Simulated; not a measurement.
# S4GeHgCu2, PBEsol with spin-orbit coupling: a self-consistent calculation at fixed positions

Program: an electronic-structure code (development build), plane waves with its own PAW datasets. The cell is strained, with displaced atoms. It was generated, and needn't be a real material.

## Input

Lengths are in Å, energies in eV and positions fractional. Keys for the starting density, mixing and convergence are left out.

```yaml
crystal:
  lattice:
    - [-0.019075, 5.573389, -0.002367]
    - [5.549642, -0.019075, 0.175599]
    - [2.596602, 2.779431, -5.154967]
  atoms:
    - { symbol: S, position: [0.364884, 0.418263, 0.760073] }
    - { symbol: S, position: [0.605508, 0.13749, 0.259514] }
    - { symbol: S, position: [0.85756, 0.860611, 0.739006] }
    - { symbol: S, position: [0.153673, 0.613966, 0.270573] }
    - { symbol: Ge, position: [0.496548, 0.494719, 0.998599] }
    - { symbol: Hg, position: [0.006392, 0.99975, 0.005416] }
    - { symbol: Cu, position: [0.751549, 0.281498, 0.503911], spin: 1, spin_axis: [0.40532, 0.43386, -0.80467] }
    - { symbol: Cu, position: [0.250769, 0.741664, 0.499461], spin: 1, spin_axis: [0.40532, 0.43386, -0.80467] }
kpoints:
  mp_grid: { grid: [4, 4, 4], shift: [0.0, 0.5, 0.5] }
magnetization:
  noncollinear: true
  spin_orbit: true
scf:
  occupations: { method: fermi_dirac }
hamiltonian:
  pseudopotentials: { kind: paw_fr }
  xc: pbesol
basis:
  ecutwfc: 420
```

## Result

- Free energy: -34681.3077 eV per cell, -4335.1635 eV per atom (its zero depends on the PAW datasets)
- Energy extrapolated to zero smearing: -34681.3043 eV per cell
- Valence electrons: 96
- k-points at the start of the run: 64
- Spin: spinor wavefunctions, with every site's spin moment under 0.01 μB

Electrons near each atom are the smooth valence density's integral over a sphere (radii in Å: S 1.32, Ge 1.40, Hg 1.40, Cu 1.40). The spheres may overlap, only waves up to 11 Å⁻¹ are summed, and the values aren't ionic charges.

| Atom | Electrons |
|---|---|
| S 1 | 5.53 |
| S 2 | 5.36 |
| S 3 | 5.35 |
| S 4 | 5.51 |
| Ge 5 | 13.29 |
| Hg 6 | 18.66 |
| Cu 7 | 18.47 |
| Cu 8 | 18.92 |

Long-wave Fourier components of the smooth valence density, as its integral over the cell times exp(-iG·r), in electrons:

| h k l | d, Å | Re | Im |
|---|---|---|---|
| 0 0 1 | 5.234 | -6.50 | -0.09 |
| 0 1 0 | 5.032 | -0.98 | 0.72 |
| 1 0 1 | 4.920 | 2.59 | -0.89 |
| 1 0 0 | 4.918 | 3.66 | -1.67 |
| 0 1 1 | 4.773 | 7.45 | -2.47 |
| 1 -1 0 | 3.943 | -6.17 | -1.38 |
| 1 1 1 | 3.916 | -5.93 | 1.56 |
| 1 -1 1 | 3.221 | 52.5 | 11.9 |
| 1 1 0 | 3.205 | 52.8 | 9.07 |
| 1 -1 -1 | 3.082 | 52.8 | -8.57 |
| 1 1 2 | 3.070 | 50.0 | -13.8 |
| 0 1 -1 | 3.041 | 7.17 | 0.05 |
| 1 0 2 | 2.958 | 5.26 | -1.62 |
| 1 0 -1 | 2.957 | 3.51 | -0.75 |

This state isn't known to be the ground state.
